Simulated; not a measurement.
# SnLuPd2, a composed functional: a self-consistent calculation at fixed positions

Program: an electronic-structure code (development build), plane waves with its own PAW datasets. The cell is a known structure type with other elements put in, at an estimated volume. It was generated, and needn't be a real material.

## Input

Lengths are in Å, energies in eV and positions fractional. Keys for the starting density, mixing and convergence are left out.

```yaml
crystal:
  lattice:
    - [0.0, 3.30166074, 3.30166074]
    - [3.30166074, 0.0, 3.30166074]
    - [3.30166074, 3.30166074, 0.0]
  atoms:
    - { symbol: Sn, position: [0.0, 0.0, 0.0] }
    - { symbol: Lu, position: [0.5, 0.5, 0.5] }
    - { symbol: Pd, position: [0.25, 0.25, 0.25], spin: 1.0 }
    - { symbol: Pd, position: [0.75, 0.75, 0.75], spin: 1.0 }
kpoints:
  mp_grid: { grid: [5, 5, 5], shift: [0, 0, 0] }
magnetization:
  spin_polarized: true
scf:
  occupations: { method: cold, width: 0.0913 }
hamiltonian:
  pseudopotentials: { kind: paw }
  xc:
    exchange: pbe
    correlation: pbe
    exx: [{ coeff: 0.321, omega: 0.909 }, { coeff: 0.072 }]
basis:
  ecutwfc: 420
```

## Result

- Free energy: -34715.9534 eV per cell, -8678.9884 eV per atom (its zero depends on the PAW datasets)
- Energy extrapolated to zero smearing: -34715.9537 eV per cell
- Valence electrons: 75
- k-points at the start of the run: 10
- Spin: collinear
- Total spin moment of the cell: about 0.2 μB

Electrons near each atom are the smooth valence density's integral over a sphere (radii in Å: Sn 1.40, Lu 1.40, Pd 1.40). The spheres may overlap, only waves up to 11 Å⁻¹ are summed, and the values aren't ionic charges. The spin moments are the program's own, from other spheres that don't overlap.

| Atom | Electrons | Spin moment, μB |
|---|---|---|
| Sn 1 | 12.37 | 0.03 |
| Lu 2 | 22.99 | 0.02 |
| Pd 3 | 17.45 | 0.04 |
| Pd 4 | 17.45 | 0.04 |

Long-wave Fourier components of the smooth valence density, as its integral over the cell times exp(-iG·r), in electrons:

| h k l | d, Å | Re | Im |
|---|---|---|---|
| 0 0 1 | 3.812 | -9.62 | 0.00 |
| 0 1 0 | 3.812 | -9.62 | 0.00 |
| 1 0 0 | 3.812 | -9.62 | 0.00 |
| 1 1 1 | 3.812 | -9.62 | 0.00 |
| 0 1 1 | 3.302 | 1.79 | 0.00 |
| 1 0 1 | 3.302 | 1.79 | 0.00 |
| 1 1 0 | 3.302 | 1.79 | 0.00 |
| 0 1 -1 | 2.335 | 39.0 | 0.00 |
| 1 0 -1 | 2.335 | 39.0 | 0.00 |
| 1 1 2 | 2.335 | 39.0 | 0.00 |
| 1 2 1 | 2.335 | 39.0 | 0.00 |
| 1 -1 0 | 2.335 | 39.0 | 0.00 |
| 2 1 1 | 2.335 | 39.0 | 0.00 |
| 0 1 2 | 1.991 | -7.32 | 0.00 |

This state isn't known to be the ground state.
